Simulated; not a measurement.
# Cl6Au2, HSE06: a self-consistent calculation at fixed positions

Program: an electronic-structure code (development build), plane waves with its own PAW datasets. The cell is a known structure type with other elements put in, at an estimated volume. It was generated, and needn't be a real material.

## Input

Lengths are in Å, energies in eV and positions fractional. Keys for the starting density, mixing and convergence are left out.

```yaml
crystal:
  lattice:
    - [3.371778, 5.827236, 0.0]
    - [3.371778, -5.827236, 0.0]
    - [2.250063, 0.0, -5.960916]
  atoms:
    - { symbol: Cl, position: [0.224, 0.224, 0.798] }
    - { symbol: Cl, position: [0.776, 0.776, 0.202] }
    - { symbol: Cl, position: [0.962, 0.6, 0.736] }
    - { symbol: Cl, position: [0.4, 0.038, 0.264] }
    - { symbol: Cl, position: [0.038, 0.4, 0.264] }
    - { symbol: Cl, position: [0.6, 0.962, 0.736] }
    - { symbol: Au, position: [0.175, 0.825, 0.0] }
    - { symbol: Au, position: [0.825, 0.175, 0.0] }
kpoints:
  mp_grid: { grid: [2, 2, 2], shift: [0, 0, 0] }
magnetization:
  spin_polarized: false
scf:
  occupations: { method: fermi_dirac, width: 0.0932 }
hamiltonian:
  pseudopotentials: { kind: paw }
  xc: hse06
basis:
  ecutwfc: 420
```

## Result

The hybrid ran on the mesh above. Its free energy and density were then corrected to a 3×3×3 mesh, by adding the change that a PBE run showed between the two meshes.

- Free energy: -32783.7165 eV per cell, -4097.9646 eV per atom (its zero depends on the PAW datasets)
- Valence electrons: 80
- k-points at the start of the run: 6
- Spin: not polarised

Electrons near each atom are the smooth valence density's integral over a sphere (radii in Å: Cl 1.28, Au 1.40). The spheres may overlap, only waves up to 11 Å⁻¹ are summed, and the values aren't ionic charges.

| Atom | Electrons |
|---|---|
| Cl 1 | 6.07 |
| Cl 2 | 6.07 |
| Cl 3 | 6.06 |
| Cl 4 | 6.06 |
| Cl 5 | 6.06 |
| Cl 6 | 6.06 |
| Au 7 | 17.52 |
| Au 8 | 17.52 |

Long-wave Fourier components of the smooth valence density, as the integral over the cell of the density times exp(-iG·r), in electrons:

| h k l | d, Å | Re | Im |
|---|---|---|---|
| 0 0 1 | 5.961 | 34.3 | 0.00 |
| 1 -1 0 | 5.827 | -22.5 | 0.00 |
| 0 1 0 | 5.548 | 18.3 | 0.00 |
| 1 0 0 | 5.548 | 18.3 | 0.00 |
| 0 1 1 | 4.888 | 15.6 | 0.00 |
| 1 0 1 | 4.888 | 15.6 | 0.00 |
| 1 -1 1 | 4.167 | -12.9 | 0.00 |
| 1 -1 -1 | 4.167 | -12.9 | 0.00 |
| 0 1 -1 | 3.549 | 11.3 | 0.00 |
| 1 0 -1 | 3.549 | 11.3 | 0.00 |
| 1 1 1 | 3.314 | 20.6 | 0.00 |
| 1 -2 0 | 3.308 | -26.3 | 0.00 |
| 2 -1 0 | 3.308 | -26.3 | 0.00 |
| 1 1 0 | 3.155 | 3.66 | 0.00 |

This state isn't known to be the ground state.
